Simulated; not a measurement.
# PdCl2, r2SCAN: a self-consistent calculation at fixed positions

Program: an electronic-structure code (development build), plane waves with its own PAW datasets. The cell is a known structure type with other elements put in, at an estimated volume. It was generated, and needn't be a real material.

## Input

Lengths are in Å, energies in eV and positions fractional. Keys for the starting density, mixing and convergence are left out.

```yaml
crystal:
  lattice:
    - [3.514397, 0.0, 0.0]
    - [-1.757199, 3.043561, 0.0]
    - [0.0, -2.029037, 5.852284]
  atoms:
    - { symbol: Pd, position: [0.0, 0.0, 0.0] }
    - { symbol: Cl, position: [0.2551, 0.5102, 0.7653] }
    - { symbol: Cl, position: [0.7449, 0.4898, 0.2347] }
kpoints:
  mp_grid: { grid: [6, 6, 3], shift: [0.0, 0.0, 0.0] }
magnetization:
  spin_polarized: false
scf:
  occupations: { method: tetrahedron }
  lower_state_search: "off"
hamiltonian:
  pseudopotentials: { kind: paw }
  xc: r2scan
basis:
  ecutwfc: 500
```

## Result

- Free energy: -9153.8652 eV per cell, -3051.2884 eV per atom (its zero depends on the PAW datasets)
- Valence electrons: 32
- k-points at the start of the run: 34
- Spin: not polarised

Electrons near each atom are the smooth valence density's integral over a sphere (radii in Å: Pd 1.40, Cl 1.28). The spheres may overlap, only waves up to 11 Å⁻¹ are summed, and the values aren't ionic charges.

| Atom | Electrons |
|---|---|
| Pd 1 | 17.27 |
| Cl 2 | 6.25 |
| Cl 3 | 6.25 |

Long-wave Fourier components of the smooth valence density, as the integral over the cell of the density times exp(-iG·r), in electrons:

| h k l | d, Å | Re | Im |
|---|---|---|---|
| 0 0 1 | 5.852 | 16.9 | 0.00 |
| 1 -1 0 | 2.999 | 11.4 | 0.00 |
| 0 1 -1 | 2.999 | 11.4 | 0.00 |
| 1 0 0 | 2.999 | 11.4 | 0.00 |
| 0 0 2 | 2.926 | 4.87 | 0.00 |
| 1 -1 1 | 2.876 | 4.73 | 0.00 |
| 0 1 0 | 2.876 | 4.73 | 0.00 |
| 1 0 -1 | 2.876 | 4.73 | 0.00 |
| 0 1 -2 | 2.501 | 14.9 | 0.00 |
| 1 -1 -1 | 2.501 | 14.9 | 0.00 |
| 1 0 1 | 2.501 | 14.9 | 0.00 |
| 0 1 1 | 2.300 | 8.26 | 0.00 |
| 1 0 -2 | 2.300 | 8.26 | 0.00 |
| 1 -1 2 | 2.300 | 8.26 | 0.00 |

This state isn't known to be the ground state.
